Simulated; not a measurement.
# SrNbO2, a composed functional: a self-consistent calculation at fixed positions

Program: an electronic-structure code (development build), plane waves with its own PAW datasets. The cell is a known structure type with other elements put in, at an estimated volume. It was generated, and needn't be a real material.

## Input

Lengths are in Å, energies in eV and positions fractional. Keys for the starting density, mixing and convergence are left out.

```yaml
crystal:
  lattice:
    - [4.092911, 0.0, 0.0]
    - [0.0, 4.092911, 0.0]
    - [0.0, 0.0, 3.563477]
  atoms:
    - { symbol: Sr, position: [0.5, 0.5, 0.5] }
    - { symbol: Nb, position: [0.0, 0.0, 0.0], spin: 1.0 }
    - { symbol: O, position: [0.5, 0.0, 0.0] }
    - { symbol: O, position: [0.0, 0.5, 0.0] }
kpoints:
  mp_grid: { grid: [3, 3, 3], shift: [0, 0, 0] }
magnetization:
  spin_polarized: true
scf:
  occupations: { method: fermi_dirac }
hamiltonian:
  pseudopotentials: { kind: paw }
  xc: { preset: r2scan0, exx: 0.083 }
basis:
  ecutwfc: 500
```

## Result

The hybrid ran on the mesh above. Its free energy and density were then corrected to a 5×5×5 mesh, by adding the change that an r2SCAN run showed between the two meshes.

- Free energy: -9259.9435 eV per cell, -2314.9859 eV per atom (its zero depends on the PAW datasets)
- Valence electrons: 35
- k-points at the start of the run: 6
- Spin: collinear
- Total spin moment of the cell: about 0.0 μB

Electrons near each atom are the smooth valence density's integral over a sphere (radii in Å: Sr 1.40, Nb 1.40, O 0.95). The spheres may overlap, only waves up to 11 Å⁻¹ are summed, and the values aren't ionic charges. The spin moments are the program's own, from other spheres that don't overlap.

| Atom | Electrons | Spin moment, μB |
|---|---|---|
| Sr 1 | 8.11 | 0.00 |
| Nb 2 | 11.60 | 0.03 |
| O 3 | 5.77 | 0.00 |
| O 4 | 5.77 | 0.00 |

Long-wave Fourier components of the smooth valence density, as its integral over the cell times exp(-iG·r), in electrons:

| h k l | d, Å | Re | Im |
|---|---|---|---|
| 0 1 0 | 4.093 | 2.69 | 0.00 |
| 1 0 0 | 4.093 | 2.69 | 0.00 |
| 0 0 1 | 3.563 | 11.9 | 0.00 |
| 1 1 0 | 2.894 | 2.18 | 0.00 |
| 1 -1 0 | 2.894 | 2.18 | 0.00 |
| 0 1 1 | 2.688 | 9.79 | 0.00 |
| 0 1 -1 | 2.688 | 9.79 | 0.00 |
| 1 0 1 | 2.688 | 9.79 | 0.00 |
| 1 0 -1 | 2.688 | 9.79 | 0.00 |
| 1 1 1 | 2.247 | -5.56 | 0.00 |
| 1 1 -1 | 2.247 | -5.56 | 0.00 |
| 1 -1 1 | 2.247 | -5.56 | 0.00 |
| 1 -1 -1 | 2.247 | -5.56 | 0.00 |
| 0 2 0 | 2.046 | 12.7 | 0.00 |

This state isn't known to be the ground state.
